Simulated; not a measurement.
# BeTl, PBE: a self-consistent calculation at fixed positions

Program: an electronic-structure code (development build), plane waves with its own PAW datasets. The cell is a known structure type with other elements put in, then strained and with its atoms displaced. It was generated, and needn't be a real material.

## Input

Lengths are in Å, energies in eV and positions fractional. Keys for the starting density, mixing and convergence are left out.

```yaml
crystal:
  lattice:
    - [3.219701, 0.007599, -0.02058]
    - [0.007599, 3.181542, 0.011166]
    - [-0.02058, 0.011166, 3.345864]
  atoms:
    - { symbol: Be, position: [0.005749, 0.027008, 0.037202] }
    - { symbol: Tl, position: [0.566718, 0.540076, 0.524836] }
kpoints:
  mp_grid: { grid: [6, 6, 5], shift: [0.5, 0.5, 0.0] }
magnetization:
  spin_polarized: false
scf:
  occupations: { method: fermi_dirac }
  lower_state_search: "off"
hamiltonian:
  pseudopotentials: { kind: paw }
  xc: pbe
basis:
  ecutwfc: 420
```

## Result

- Free energy: -11535.0573 eV per cell, -5767.5287 eV per atom (its zero depends on the PAW datasets)
- Energy extrapolated to zero smearing: -11535.0470 eV per cell
- Valence electrons: 15
- k-points at the start of the run: 90
- Spin: not polarised

Electrons near each atom are the smooth valence density's integral over a sphere (radii in Å: Be 1.31, Tl 1.40). The spheres may overlap, only waves up to 11 Å⁻¹ are summed, and the values aren't ionic charges.

| Atom | Electrons |
|---|---|
| Be 1 | 1.51 |
| Tl 2 | 11.45 |

Long-wave Fourier components of the smooth valence density, as its integral over the cell times exp(-iG·r), in electrons:

| h k l | d, Å | Re | Im |
|---|---|---|---|
| 0 0 1 | 3.346 | -6.98 | 1.04 |
| 1 0 0 | 3.220 | -6.20 | 3.02 |
| 0 1 0 | 3.182 | -6.56 | 1.74 |
| 1 0 -1 | 2.334 | 4.89 | -1.25 |
| 0 1 1 | 2.313 | 4.58 | -1.98 |
| 1 0 1 | 2.305 | 4.17 | -2.65 |
| 0 1 -1 | 2.298 | 4.89 | -0.45 |
| 1 1 0 | 2.268 | 3.79 | -2.93 |
| 1 -1 0 | 2.257 | 4.70 | -0.76 |
| 1 -1 -1 | 1.883 | -3.38 | 0.03 |
| 1 1 -1 | 1.881 | -2.95 | 1.65 |
| 1 1 1 | 1.874 | -2.28 | 2.46 |
| 1 -1 1 | 1.860 | -3.14 | 1.04 |
| 0 0 2 | 1.673 | 2.37 | -0.76 |

This state isn't known to be the ground state.
